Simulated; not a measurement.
# Cs2CdTe2O5F, PBE: a self-consistent calculation at fixed positions

Program: an electronic-structure code (development build), plane waves with its own PAW datasets. The cell is a crystal's, with a point defect. It was generated, and needn't be a real material.

## Input

Lengths are in Å, energies in eV and positions fractional. Keys for the starting density, mixing and convergence are left out.

```yaml
crystal:
  lattice:
    - [6.250454, 0.003926, 0.075903]
    - [-3.121827, 5.259491, -0.025274]
    - [0.081879, -3.491404, 6.604235]
  atoms:
    - { symbol: Cs, position: [0.772418, 0.584563, 0.384671] }
    - { symbol: Cs, position: [0.188248, 0.432175, 0.59272] }
    - { symbol: Cd, position: [0.018872, 0.018906, 0.004492] }
    - { symbol: Te, position: [0.609715, 0.230488, 0.850218] }
    - { symbol: Te, position: [0.37685, 0.766569, 0.119203] }
    - { symbol: O, position: [0.739765, 0.972364, 0.74782] }
    - { symbol: O, position: [0.754963, 0.468715, 0.780466] }
    - { symbol: O, position: [0.266394, 0.036097, 0.773174] }
    - { symbol: O, position: [0.281149, 0.997326, 0.246848] }
    - { symbol: O, position: [0.717871, 0.982246, 0.231469] }
    - { symbol: F, position: [0.274234, 0.532527, 0.264039] }
kpoints:
  mp_grid: { grid: [4, 4, 3], shift: [0.0, 0.5, 0.0] }
magnetization:
  spin_polarized: false
scf:
  occupations: { method: fermi_dirac }
  lower_state_search: "off"
hamiltonian:
  pseudopotentials: { kind: paw }
  xc: pbe
basis:
  ecutwfc: 420
```

## Result

- Free energy: -37196.1154 eV per cell, -3381.4650 eV per atom (its zero depends on the PAW datasets)
- Energy extrapolated to zero smearing: -37196.0599 eV per cell
- Valence electrons: 107
- k-points at the start of the run: 24
- Spin: not polarised

Electrons near each atom are the smooth valence density's integral over a sphere (radii in Å: Cs 1.40, Cd 1.40, Te 1.40, O 0.95, F 0.96). The spheres may overlap, only waves up to 11 Å⁻¹ are summed, and the values aren't ionic charges.

| Atom | Electrons |
|---|---|
| Cs 1 | 6.73 |
| Cs 2 | 6.73 |
| Cd 3 | 18.54 |
| Te 4 | 15.88 |
| Te 5 | 15.17 |
| O 6 | 5.59 |
| O 7 | 6.05 |
| O 8 | 5.75 |
| O 9 | 5.80 |
| O 10 | 5.72 |
| F 11 | 6.74 |

Long-wave Fourier components of the smooth valence density, as its integral over the cell times exp(-iG·r), in electrons:

| h k l | d, Å | Re | Im |
|---|---|---|---|
| 0 0 1 | 6.611 | 27.4 | -0.49 |
| 1 0 0 | 5.220 | -2.78 | -3.18 |
| 1 -1 0 | 5.159 | -1.38 | 1.04 |
| 0 1 -1 | 5.079 | 2.80 | -2.02 |
| 1 -1 1 | 4.760 | 19.6 | -2.45 |
| 1 0 -1 | 4.679 | 19.4 | -3.08 |
| 0 1 0 | 4.657 | 19.4 | -0.85 |
| 1 0 1 | 3.689 | -14.1 | -1.16 |
| 1 -1 -1 | 3.609 | -13.4 | -1.47 |
| 0 1 -2 | 3.600 | -13.9 | 4.71 |
| 0 0 2 | 3.306 | -14.8 | 1.77 |
| 1 -1 2 | 3.220 | 39.2 | 2.90 |
| 0 1 1 | 3.175 | 39.6 | 0.03 |
| 1 0 -2 | 3.156 | 36.3 | -2.08 |

This state isn't known to be the ground state.
